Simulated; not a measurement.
# PLiS4Zn, HSE06: a self-consistent calculation at fixed positions

Program: an electronic-structure code (development build), plane waves with its own PAW datasets. The cell is strained, with displaced atoms. It was generated, and needn't be a real material.

## Input

Lengths are in Å, energies in eV and positions fractional. Keys for the starting density, mixing and convergence are left out.

```yaml
crystal:
  lattice:
    - [0.050812, 5.486652, -0.037414]
    - [5.522415, 0.050812, 0.041298]
    - [2.754535, 2.797793, -4.308264]
  atoms:
    - { symbol: P, position: [0.768668, 0.255706, 0.500802] }
    - { symbol: Li, position: [0.494227, 0.4685, 0.019461] }
    - { symbol: S, position: [0.427779, 0.952354, 0.71217] }
    - { symbol: S, position: [0.043214, 0.118179, 0.291374] }
    - { symbol: S, position: [0.8435, 0.327835, 0.768377] }
    - { symbol: S, position: [0.656389, 0.607929, 0.254479] }
    - { symbol: Zn, position: [0.005405, 0.001131, 0.999887] }
kpoints:
  mp_grid: { grid: [3, 2, 3], shift: [0, 0, 0] }
magnetization:
  spin_polarized: false
scf:
  occupations: { method: methfessel_paxton, width: 0.014 }
hamiltonian:
  pseudopotentials: { kind: paw }
  xc: hse06
basis:
  ecutwfc: 420
```

## Result

The hybrid ran on the mesh above. Its free energy and density were then corrected to a 4×4×4 mesh, by adding the change that a PBE run showed between the two meshes.

- Free energy: -7893.6030 eV per cell, -1127.6576 eV per atom (its zero depends on the PAW datasets)
- Valence electrons: 44
- k-points at the start of the run: 10
- Spin: not polarised

Electrons near each atom are the smooth valence density's integral over a sphere (radii in Å: P 1.39, Li 1.40, S 1.32, Zn 1.40). The spheres may overlap, only waves up to 11 Å⁻¹ are summed, and the values aren't ionic charges.

| Atom | Electrons |
|---|---|
| P 1 | 6.19 |
| Li 2 | 3.11 |
| S 3 | 5.73 |
| S 4 | 5.88 |
| S 5 | 5.70 |
| S 6 | 5.54 |
| Zn 7 | 11.97 |

Long-wave Fourier components of the smooth valence density, as the integral over the cell of the density times exp(-iG·r), in electrons:

| h k l | d, Å | Re | Im |
|---|---|---|---|
| 0 1 0 | 4.681 | 9.61 | -6.32 |
| 1 0 1 | 4.657 | 8.34 | -5.09 |
| 0 1 1 | 4.618 | 8.35 | 5.00 |
| 1 0 0 | 4.599 | 8.30 | 6.69 |
| 0 0 1 | 4.309 | 7.44 | -0.22 |
| 1 1 1 | 3.928 | 8.38 | -1.07 |
| 1 -1 0 | 3.856 | 8.52 | -0.03 |
| 1 1 0 | 2.904 | 11.9 | -8.65 |
| 1 -1 1 | 2.903 | 11.7 | -10.5 |
| 1 1 2 | 2.902 | 12.1 | 9.23 |
| 1 -1 -1 | 2.845 | 10.6 | 8.43 |
| 0 2 1 | 2.761 | 2.99 | 0.82 |
| 2 0 1 | 2.743 | 3.30 | -1.26 |
| 0 1 -1 | 2.564 | 4.16 | -0.66 |

This state isn't known to be the ground state.
